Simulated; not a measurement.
# Co4N2, PBEsol +U: a self-consistent calculation at fixed positions

Program: an electronic-structure code (development build), plane waves with its own PAW datasets. The cell is strained, with displaced atoms. It was generated, and needn't be a real material.

## Input

Lengths are in Å, energies in eV and positions fractional. Keys for the starting density, mixing and convergence are left out.

```yaml
crystal:
  lattice:
    - [3.012522, -0.000482, 0.021861]
    - [-0.000777, 4.69234, -0.056479]
    - [0.033282, -0.053275, 4.325074]
  atoms:
    - { symbol: Co, position: [0.039657, 0.33979, 0.194206], spin: 3.0 }
    - { symbol: Co, position: [0.454805, 0.17109, 0.758072], spin: 3.0 }
    - { symbol: Co, position: [0.993457, 0.690253, 0.768811], spin: 3.0 }
    - { symbol: Co, position: [0.450643, 0.795644, 0.258197], spin: 3.0 }
    - { symbol: "N", position: [0.920049, 0.981948, 0.978852] }
    - { symbol: "N", position: [0.510754, 0.519877, 0.475198] }
kpoints:
  mp_grid: { grid: [6, 4, 4], shift: [0.0, 0.5, 0.5] }
magnetization:
  spin_polarized: true
scf:
  occupations: { method: fermi_dirac }
hamiltonian:
  pseudopotentials: { kind: paw }
  xc: pbesol
  hubbard:
    projectors: all-electron-ortho-atomic
    sites:
      - { species: Co, l: d, u_eff: 6.32 }
      - { species: "N", l: p, u_eff: 0.0 }
    v: [{ species: [Co, "N"], l: [d, p], v: 1.03, r_cut: 1.955 }]
basis:
  ecutwfc: 420
```

## Result

- Free energy: -21113.7708 eV per cell, -3518.9618 eV per atom (its zero depends on the PAW datasets)
- Energy extrapolated to zero smearing: -21113.7574 eV per cell
- Valence electrons: 78
- k-points at the start of the run: 48
- Spin: collinear
- Total spin moment of the cell: about 0.0 μB

Electrons near each atom are the smooth valence density's integral over a sphere (radii in Å: Co 1.39, N 1.02). The spheres may overlap, only waves up to 11 Å⁻¹ are summed, and the values aren't ionic charges. The spin moments are the program's own, from other spheres that don't overlap.

| Atom | Electrons | Spin moment, μB |
|---|---|---|
| Co 1 | 16.89 | -2.11 |
| Co 2 | 16.96 | -1.73 |
| Co 3 | 17.57 | 1.72 |
| Co 4 | 17.59 | 1.73 |
| N 5 | 5.25 | 0.05 |
| N 6 | 5.16 | 0.01 |

Long-wave Fourier components of the smooth valence density, as its integral over the cell times exp(-iG·r), in electrons:

| h k l | d, Å | Re | Im |
|---|---|---|---|
| 0 1 0 | 4.691 | -2.10 | 3.51 |
| 0 0 1 | 4.324 | 6.72 | 0.75 |
| 0 1 -1 | 3.219 | 2.50 | -8.98 |
| 0 1 1 | 3.142 | 5.64 | 1.67 |
| 1 0 0 | 3.012 | 0.17 | -8.09 |
| 1 -1 0 | 2.535 | -10.4 | -0.51 |
| 1 1 0 | 2.535 | -15.4 | 0.53 |
| 1 0 1 | 2.489 | 6.84 | 1.84 |
| 1 0 -1 | 2.454 | 13.6 | -1.27 |
| 0 2 0 | 2.346 | -22.7 | -0.91 |
| 1 -1 1 | 2.212 | 36.2 | 5.21 |
| 1 1 -1 | 2.187 | 30.0 | 6.17 |
| 1 1 1 | 2.186 | -37.7 | -3.29 |
| 1 -1 -1 | 2.163 | -38.5 | -1.11 |

This state isn't known to be the ground state.
